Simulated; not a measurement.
# P4Nb4Tb4, a composed functional: a self-consistent calculation at fixed positions

Program: an electronic-structure code (development build), plane waves with its own PAW datasets. The cell is a known structure type with other elements put in, then strained and with its atoms displaced. It was generated, and needn't be a real material.

## Input

Lengths are in Å, energies in eV and positions fractional. Keys for the starting density, mixing and convergence are left out.

```yaml
crystal:
  lattice:
    - [7.232817, 0.065571, -0.013156]
    - [0.034, 3.779749, -0.008908]
    - [-0.015928, -0.020799, 8.634658]
  atoms:
    - { symbol: P, position: [0.251631, 0.297626, 0.639938] }
    - { symbol: P, position: [0.248209, 0.773139, 0.131443] }
    - { symbol: P, position: [0.758098, 0.273002, 0.863684] }
    - { symbol: P, position: [0.726055, 0.721839, 0.372297] }
    - { symbol: Nb, position: [0.15533, 0.25055, 0.94815] }
    - { symbol: Nb, position: [0.379703, 0.705788, 0.441055] }
    - { symbol: Nb, position: [0.651458, 0.2819, 0.579148] }
    - { symbol: Nb, position: [0.837293, 0.724095, 0.078714] }
    - { symbol: Tb, position: [0.029976, 0.242077, 0.316338] }
    - { symbol: Tb, position: [0.48571, 0.765161, 0.835708] }
    - { symbol: Tb, position: [0.554737, 0.283554, 0.177535] }
    - { symbol: Tb, position: [0.979861, 0.709797, 0.678388] }
kpoints:
  mp_grid: { grid: [3, 5, 2], shift: [0.5, 0.0, 0.5] }
magnetization:
  spin_polarized: false
scf:
  occupations: { method: fermi_dirac, width: 0.1002 }
  lower_state_search: standard
hamiltonian:
  pseudopotentials: { kind: paw }
  xc: { exchange: r2scan, correlation: pbesol }
basis:
  ecutwfc: 500
```

## Result

- Free energy: -61190.3433 eV per cell, -5099.1953 eV per atom (its zero depends on the PAW datasets)
- Energy extrapolated to zero smearing: -61190.1383 eV per cell
- Valence electrons: 148
- k-points at the start of the run: 15
- Spin: not polarised

Electrons near each atom are the smooth valence density's integral over a sphere (radii in Å: P 1.39, Nb 1.40, Tb 1.40). The spheres may overlap, only waves up to 11 Å⁻¹ are summed, and the values aren't ionic charges.

| Atom | Electrons |
|---|---|
| P 1 | 4.81 |
| P 2 | 4.79 |
| P 3 | 4.87 |
| P 4 | 4.93 |
| Nb 5 | 11.27 |
| Nb 6 | 11.31 |
| Nb 7 | 11.37 |
| Nb 8 | 11.36 |
| Tb 9 | 16.87 |
| Tb 10 | 16.93 |
| Tb 11 | 17.01 |
| Tb 12 | 16.95 |

Long-wave Fourier components of the smooth valence density, as its integral over the cell times exp(-iG·r), in electrons:

| h k l | d, Å | Re | Im |
|---|---|---|---|
| 0 0 1 | 8.634 | 2.22 | -1.10 |
| 1 0 0 | 7.232 | -2.42 | 4.92 |
| 1 0 -1 | 5.554 | -6.36 | 1.12 |
| 1 0 1 | 5.534 | -2.67 | -0.06 |
| 0 0 2 | 4.317 | -11.5 | -3.02 |
| 0 1 0 | 3.779 | -11.1 | -0.38 |
| 1 0 -2 | 3.713 | -21.2 | 0.17 |
| 1 0 2 | 3.701 | 13.0 | -7.07 |
| 2 0 0 | 3.616 | 29.2 | -7.96 |
| 0 1 -1 | 3.468 | 29.3 | 0.00 |
| 0 1 1 | 3.456 | -22.1 | -0.34 |
| 1 1 0 | 3.375 | 0.46 | -5.71 |
| 2 0 -1 | 3.340 | 1.76 | -4.05 |
| 2 0 1 | 3.331 | -8.68 | -1.44 |

This state isn't known to be the ground state.
